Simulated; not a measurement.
# F4S4Pr4, PBE: a self-consistent calculation at fixed positions

Program: an electronic-structure code (development build), plane waves with its own PAW datasets. The cell is strained, with displaced atoms. It was generated, and needn't be a real material.

## Input

Lengths are in Å, energies in eV and positions fractional. Keys for the starting density, mixing and convergence are left out.

```yaml
crystal:
  lattice:
    - [7.781065, -0.213074, -0.04396]
    - [-0.106537, 3.888095, 0.032324]
    - [-0.038424, 0.056507, 7.239293]
  atoms:
    - { symbol: F, position: [0.361047, 0.277455, 0.965383] }
    - { symbol: F, position: [0.912504, 0.27172, 0.011008] }
    - { symbol: F, position: [0.133004, 0.77645, 0.013197] }
    - { symbol: F, position: [0.668298, 0.829549, 0.99695] }
    - { symbol: S, position: [0.162898, 0.263978, 0.657354] }
    - { symbol: S, position: [0.619754, 0.292826, 0.653072] }
    - { symbol: S, position: [0.381567, 0.693735, 0.322496] }
    - { symbol: S, position: [0.907653, 0.776354, 0.357403] }
    - { symbol: Pr, position: [0.135529, 0.232504, 0.252786] }
    - { symbol: Pr, position: [0.614907, 0.19543, 0.238982] }
    - { symbol: Pr, position: [0.377815, 0.762486, 0.788496] }
    - { symbol: Pr, position: [0.893885, 0.692256, 0.792955] }
kpoints:
  mp_grid: { grid: [3, 5, 3], shift: [0.5, 0.0, 0.5] }
magnetization:
  spin_polarized: false
scf:
  occupations: { method: fermi_dirac }
  lower_state_search: "off"
hamiltonian:
  pseudopotentials: { kind: paw }
  xc: pbe
basis:
  ecutwfc: 420
```

## Result

- Free energy: -34599.8352 eV per cell, -2883.3196 eV per atom (its zero depends on the PAW datasets)
- Energy extrapolated to zero smearing: -34598.8976 eV per cell
- Valence electrons: 104
- k-points at the start of the run: 23
- Spin: not polarised

Electrons near each atom are the smooth valence density's integral over a sphere (radii in Å: F 0.96, S 1.32, Pr 1.40). The spheres may overlap, only waves up to 11 Å⁻¹ are summed, and the values aren't ionic charges.

| Atom | Electrons |
|---|---|
| F 1 | 6.74 |
| F 2 | 6.73 |
| F 3 | 6.72 |
| F 4 | 6.72 |
| S 5 | 5.45 |
| S 6 | 5.38 |
| S 7 | 5.50 |
| S 8 | 5.41 |
| Pr 9 | 10.47 |
| Pr 10 | 10.39 |
| Pr 11 | 10.44 |
| Pr 12 | 10.37 |

Long-wave Fourier components of the smooth valence density, as its integral over the cell times exp(-iG·r), in electrons:

| h k l | d, Å | Re | Im |
|---|---|---|---|
| 1 0 0 | 7.772 | 1.80 | -4.28 |
| 0 0 1 | 7.238 | 21.1 | -0.24 |
| 1 0 -1 | 5.324 | 1.54 | 1.14 |
| 1 0 1 | 5.270 | 2.59 | -1.04 |
| 2 0 0 | 3.886 | 0.30 | 0.11 |
| 0 1 0 | 3.883 | 1.31 | -0.86 |
| 0 0 2 | 3.619 | -8.96 | 6.80 |
| 1 -1 0 | 3.552 | -0.41 | 0.22 |
| 0 1 1 | 3.445 | -10.9 | -2.66 |
| 2 0 -1 | 3.439 | 14.9 | 4.25 |
| 2 0 1 | 3.409 | -18.1 | 2.09 |
| 1 1 0 | 3.400 | -4.35 | 3.55 |
| 0 1 -1 | 3.400 | 15.6 | 7.92 |
| 1 0 -2 | 3.294 | 2.15 | 2.59 |

This state isn't known to be the ground state.
